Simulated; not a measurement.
# CsO10Ba2Nb3, a composed functional: a self-consistent calculation at fixed positions

Program: an electronic-structure code (development build), plane waves with its own PAW datasets. The cell matches entry 1526807 of the Crystallography Open Database, at 1.034 times its volume per atom.

## Input

Lengths are in Å, energies in eV and positions fractional. Keys for the starting density, mixing and convergence are left out.

```yaml
crystal:
  lattice:
    - [4.02049668, 0.0, 0.0]
    - [0.0, 4.02049668, 0.0]
    - [0.0, 0.0, 15.75117483]
  atoms:
    - { symbol: Cs, position: [0.5, 0.5, 0.5] }
    - { symbol: O, position: [0.0, 0.0, 0.402] }
    - { symbol: O, position: [0.0, 0.0, 0.598] }
    - { symbol: O, position: [0.0, 0.5, 0.268] }
    - { symbol: O, position: [0.5, 0.0, 0.268] }
    - { symbol: O, position: [0.0, 0.5, 0.732] }
    - { symbol: O, position: [0.5, 0.0, 0.732] }
    - { symbol: Ba, position: [0.5, 0.5, 0.1437] }
    - { symbol: Ba, position: [0.5, 0.5, 0.8563] }
    - { symbol: Nb, position: [0.0, 0.0, 0.2908] }
    - { symbol: Nb, position: [0.0, 0.0, 0.7092] }
    - { symbol: O, position: [0.0, 0.0, 0.122] }
    - { symbol: O, position: [0.0, 0.0, 0.878] }
    - { symbol: O, position: [0.0, 0.5, 0.0] }
    - { symbol: O, position: [0.5, 0.0, 0.0] }
    - { symbol: Nb, position: [0.0, 0.0, 0.0] }
kpoints:
  mp_grid: { grid: [5, 5, 2], shift: [0.5, 0.5, 0.5] }
magnetization:
  spin_polarized: false
scf:
  occupations: { method: gaussian, width: 0.0539 }
  lower_state_search: "off"
hamiltonian:
  pseudopotentials: { kind: paw }
  xc: { exchange: rpw86, correlation: vwn5 }
basis:
  ecutwfc: 420
```

## Result

- Free energy: -37678.8872 eV per cell, -2354.9304 eV per atom (its zero depends on the PAW datasets)
- Energy extrapolated to zero smearing: -37678.8872 eV per cell
- Valence electrons: 128
- k-points at the start of the run: 6
- Spin: not polarised

Electrons near each atom are the smooth valence density's integral over a sphere (radii in Å: Cs 1.40, O 0.95, Ba 1.40, Nb 1.40). The spheres may overlap, only waves up to 11 Å⁻¹ are summed, and the values aren't ionic charges.

| Atom | Electrons |
|---|---|
| Cs 1 | 6.68 |
| O 2 | 5.76 |
| O 3 | 5.76 |
| O 4 | 5.77 |
| O 5 | 5.77 |
| O 6 | 5.77 |
| O 7 | 5.77 |
| Ba 8 | 7.41 |
| Ba 9 | 7.41 |
| Nb 10 | 11.99 |
| Nb 11 | 11.99 |
| O 12 | 5.77 |
| O 13 | 5.77 |
| O 14 | 5.82 |
| O 15 | 5.82 |
| Nb 16 | 12.10 |

Long-wave Fourier components of the smooth valence density, as its integral over the cell times exp(-iG·r), in electrons:

| h k l | d, Å | Re | Im |
|---|---|---|---|
| 0 0 1 | 15.751 | 17.5 | 0.00 |
| 0 0 2 | 7.876 | -11.6 | 0.00 |
| 0 0 3 | 5.250 | 19.7 | 0.00 |
| 0 1 0 | 4.021 | 31.2 | 0.00 |
| 1 0 0 | 4.021 | 31.2 | 0.00 |
| 0 0 4 | 3.938 | 23.0 | 0.00 |
| 0 1 1 | 3.896 | 1.39 | 0.00 |
| 0 1 -1 | 3.896 | 1.39 | 0.00 |
| 1 0 1 | 3.896 | 1.39 | 0.00 |
| 1 0 -1 | 3.896 | 1.39 | 0.00 |
| 0 1 2 | 3.581 | -3.91 | 0.00 |
| 0 1 -2 | 3.581 | -3.91 | 0.00 |
| 1 0 2 | 3.581 | -3.91 | 0.00 |
| 1 0 -2 | 3.581 | -3.91 | 0.00 |

This state isn't known to be the ground state.
